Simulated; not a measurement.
# Y4Mn8, PBE: a self-consistent calculation at fixed positions

Program: an electronic-structure code (development build), plane waves with its own PAW datasets. The cell is disordered. It was generated, and needn't be a real material.

## Input

Lengths are in Å, energies in eV and positions fractional. Keys for the starting density, mixing and convergence are left out.

```yaml
crystal:
  lattice:
    - [6.791633, -0.942923, 0.083872]
    - [-0.276748, 5.589252, -0.222852]
    - [-0.090375, 0.553448, 6.31287]
  atoms:
    - { symbol: "Y", position: [0.787968, 0.771923, 0.146469] }
    - { symbol: "Y", position: [0.191521, 0.197905, 0.496925] }
    - { symbol: "Y", position: [0.162958, 0.621308, 0.784491] }
    - { symbol: "Y", position: [0.499593, 0.879949, 0.487693] }
    - { symbol: Mn, position: [0.551712, 0.54159, 0.810088] }
    - { symbol: Mn, position: [0.031809, 0.128114, 0.899293] }
    - { symbol: Mn, position: [0.663264, 0.163964, 0.937423] }
    - { symbol: Mn, position: [0.346145, 0.926759, 0.084321] }
    - { symbol: Mn, position: [0.810076, 0.259214, 0.57841] }
    - { symbol: Mn, position: [0.126257, 0.652021, 0.342273] }
    - { symbol: Mn, position: [0.324043, 0.363544, 0.100641] }
    - { symbol: Mn, position: [0.838604, 0.711369, 0.578909] }
kpoints:
  mp_grid: { grid: [3, 4, 3], shift: [0.0, 0.5, 0.0] }
magnetization:
  spin_polarized: false
scf:
  occupations: { method: fermi_dirac, width: 0.0802 }
  lower_state_search: "off"
hamiltonian:
  pseudopotentials: { kind: paw }
  xc: pbe
basis:
  ecutwfc: 420
```

## Result

- Free energy: -46573.8681 eV per cell, -3881.1557 eV per atom (its zero depends on the PAW datasets)
- Energy extrapolated to zero smearing: -46573.5980 eV per cell
- Valence electrons: 164
- k-points at the start of the run: 18
- Spin: not polarised

Electrons near each atom are the smooth valence density's integral over a sphere (radii in Å: Y 1.40, Mn 1.40). The spheres may overlap, only waves up to 11 Å⁻¹ are summed, and the values aren't ionic charges.

| Atom | Electrons |
|---|---|
| Y 1 | 9.00 |
| Y 2 | 9.07 |
| Y 3 | 9.19 |
| Y 4 | 9.16 |
| Mn 5 | 14.49 |
| Mn 6 | 14.42 |
| Mn 7 | 14.36 |
| Mn 8 | 14.47 |
| Mn 9 | 14.35 |
| Mn 10 | 14.51 |
| Mn 11 | 14.44 |
| Mn 12 | 14.55 |

Long-wave Fourier components of the smooth valence density, as its integral over the cell times exp(-iG·r), in electrons:

| h k l | d, Å | Re | Im |
|---|---|---|---|
| 1 0 0 | 6.737 | 2.44 | -3.10 |
| 0 0 1 | 6.330 | 9.33 | 13.4 |
| 0 1 0 | 5.496 | -1.31 | 0.89 |
| 1 -1 0 | 4.710 | -1.84 | 3.13 |
| 1 0 -1 | 4.625 | 5.12 | -14.9 |
| 1 0 1 | 4.602 | -43.8 | -11.6 |
| 0 1 1 | 4.249 | 23.7 | -23.2 |
| 0 1 -1 | 4.058 | -2.59 | -9.93 |
| 1 1 0 | 3.916 | 2.15 | 3.58 |
| 1 -1 -1 | 3.860 | 17.2 | -4.81 |
| 1 -1 1 | 3.703 | 5.68 | 10.6 |
| 1 1 1 | 3.376 | 26.7 | 25.3 |
| 2 0 0 | 3.368 | -16.3 | -1.72 |
| 1 1 -1 | 3.287 | -0.18 | -17.8 |

This state isn't known to be the ground state.
